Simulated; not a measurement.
# KI, Hartree-Fock: a self-consistent calculation at fixed positions

Program: an electronic-structure code (development build), plane waves with its own PAW datasets. The cell matches entry 9008654 of the Crystallography Open Database, at 0.973 times its volume per atom.

## Input

Lengths are in Å, energies in eV and positions fractional. Keys for the starting density, mixing and convergence are left out.

```yaml
crystal:
  lattice:
    - [0.0, 3.500158, 3.500158]
    - [3.500158, 0.0, 3.500158]
    - [3.500158, 3.500158, 0.0]
  atoms:
    - { symbol: K, position: [0.0, 0.0, 0.0] }
    - { symbol: I, position: [0.5, 0.5, 0.5] }
kpoints:
  mp_grid: { grid: [3, 3, 3], shift: [0, 0, 0] }
magnetization:
  spin_polarized: false
scf:
  occupations: { method: methfessel_paxton, width: 0.0715 }
hamiltonian:
  pseudopotentials: { kind: paw }
  xc: hf
basis:
  ecutwfc: 420
```

## Result

The hybrid ran on the mesh above. Its free energy and density were then corrected to a 5×5×5 mesh, by adding the change that a PBE run showed between the two meshes.

- Free energy: -8975.9375 eV per cell, -4487.9687 eV per atom (its zero depends on the PAW datasets)
- Valence electrons: 26
- k-points at the start of the run: 4
- Spin: not polarised

Electrons near each atom are the smooth valence density's integral over a sphere (radii in Å: K 1.40, I 1.40). The spheres may overlap, only waves up to 11 Å⁻¹ are summed, and the values aren't ionic charges.

| Atom | Electrons |
|---|---|
| K 1 | 7.82 |
| I 2 | 15.16 |

Long-wave Fourier components of the smooth valence density, as its integral over the cell times exp(-iG·r), in electrons:

| h k l | d, Å | Re | Im |
|---|---|---|---|
| 0 0 1 | 4.042 | -6.36 | 0.00 |
| 0 1 0 | 4.042 | -6.36 | 0.00 |
| 1 0 0 | 4.042 | -6.36 | 0.00 |
| 1 1 1 | 4.042 | -6.36 | 0.00 |
| 0 1 1 | 3.500 | 17.2 | 0.00 |
| 1 0 1 | 3.500 | 17.2 | 0.00 |
| 1 1 0 | 3.500 | 17.2 | 0.00 |
| 0 1 -1 | 2.475 | 12.4 | 0.00 |
| 1 0 -1 | 2.475 | 12.4 | 0.00 |
| 1 1 2 | 2.475 | 12.4 | 0.00 |
| 1 2 1 | 2.475 | 12.4 | 0.00 |
| 1 -1 0 | 2.475 | 12.4 | 0.00 |
| 2 1 1 | 2.475 | 12.4 | 0.00 |
| 0 1 2 | 2.111 | -3.59 | 0.00 |

This state isn't known to be the ground state.
